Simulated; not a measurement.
# CF6Cs2, r2SCAN: a self-consistent calculation at fixed positions

Program: an electronic-structure code (development build), plane waves with its own PAW datasets. The cell is a known structure type with other elements put in, at an estimated volume. It was generated, and needn't be a real material.

## Input

Lengths are in Å, energies in eV and positions fractional. Keys for the starting density, mixing and convergence are left out.

```yaml
crystal:
  lattice:
    - [6.242622, 0.0, 0.0]
    - [-3.121311, 5.406272, 0.0]
    - [0.0, 0.0, 4.911035]
  atoms:
    - { symbol: C, position: [0.0, 0.0, 0.0] }
    - { symbol: F, position: [0.3027, 0.15135, 0.2165] }
    - { symbol: F, position: [0.84865, 0.15135, 0.2165] }
    - { symbol: F, position: [0.84865, 0.6973, 0.2165] }
    - { symbol: F, position: [0.15135, 0.3027, 0.7835] }
    - { symbol: F, position: [0.15135, 0.84865, 0.7835] }
    - { symbol: F, position: [0.6973, 0.84865, 0.7835] }
    - { symbol: Cs, position: [0.3333, 0.6667, 0.30027] }
    - { symbol: Cs, position: [0.6667, 0.3333, 0.69973] }
kpoints:
  mp_grid: { grid: [4, 4, 4], shift: [0.0, 0.0, 0.5] }
magnetization:
  spin_polarized: false
scf:
  occupations: { method: fermi_dirac }
  lower_state_search: "off"
hamiltonian:
  pseudopotentials: { kind: paw }
  xc: r2scan
basis:
  ecutwfc: 500
```

## Result

- Free energy: -16476.9120 eV per cell, -1830.7680 eV per atom (its zero depends on the PAW datasets)
- Energy extrapolated to zero smearing: -16476.9109 eV per cell
- Valence electrons: 64
- k-points at the start of the run: 20
- Spin: not polarised

Electrons near each atom are the smooth valence density's integral over a sphere (radii in Å: C 1.06, F 0.96, Cs 1.40). The spheres may overlap, only waves up to 11 Å⁻¹ are summed, and the values aren't ionic charges.

| Atom | Electrons |
|---|---|
| C 1 | 2.72 |
| F 2 | 6.55 |
| F 3 | 6.55 |
| F 4 | 6.55 |
| F 5 | 6.55 |
| F 6 | 6.55 |
| F 7 | 6.55 |
| Cs 8 | 6.69 |
| Cs 9 | 6.69 |

Long-wave Fourier components of the smooth valence density, as its integral over the cell times exp(-iG·r), in electrons:

| h k l | d, Å | Re | Im |
|---|---|---|---|
| 1 0 0 | 5.406 | 7.85 | 0.00 |
| 0 1 0 | 5.406 | 7.85 | 0.00 |
| 1 -1 0 | 5.406 | 7.83 | 0.00 |
| 0 0 1 | 4.911 | 7.32 | 0.00 |
| 0 1 1 | 3.635 | 4.44 | 0.00 |
| 0 1 -1 | 3.635 | 6.52 | 0.00 |
| 1 0 1 | 3.635 | 6.52 | 0.00 |
| 1 0 -1 | 3.635 | 4.44 | 0.00 |
| 1 -1 1 | 3.635 | 4.44 | 0.00 |
| 1 -1 -1 | 3.635 | 6.52 | 0.00 |
| 1 1 0 | 3.121 | -1.94 | 0.00 |
| 1 -2 0 | 3.121 | -1.94 | 0.00 |
| 2 -1 0 | 3.121 | -1.94 | 0.00 |
| 2 0 0 | 2.703 | -15.5 | 0.00 |

This state isn't known to be the ground state.
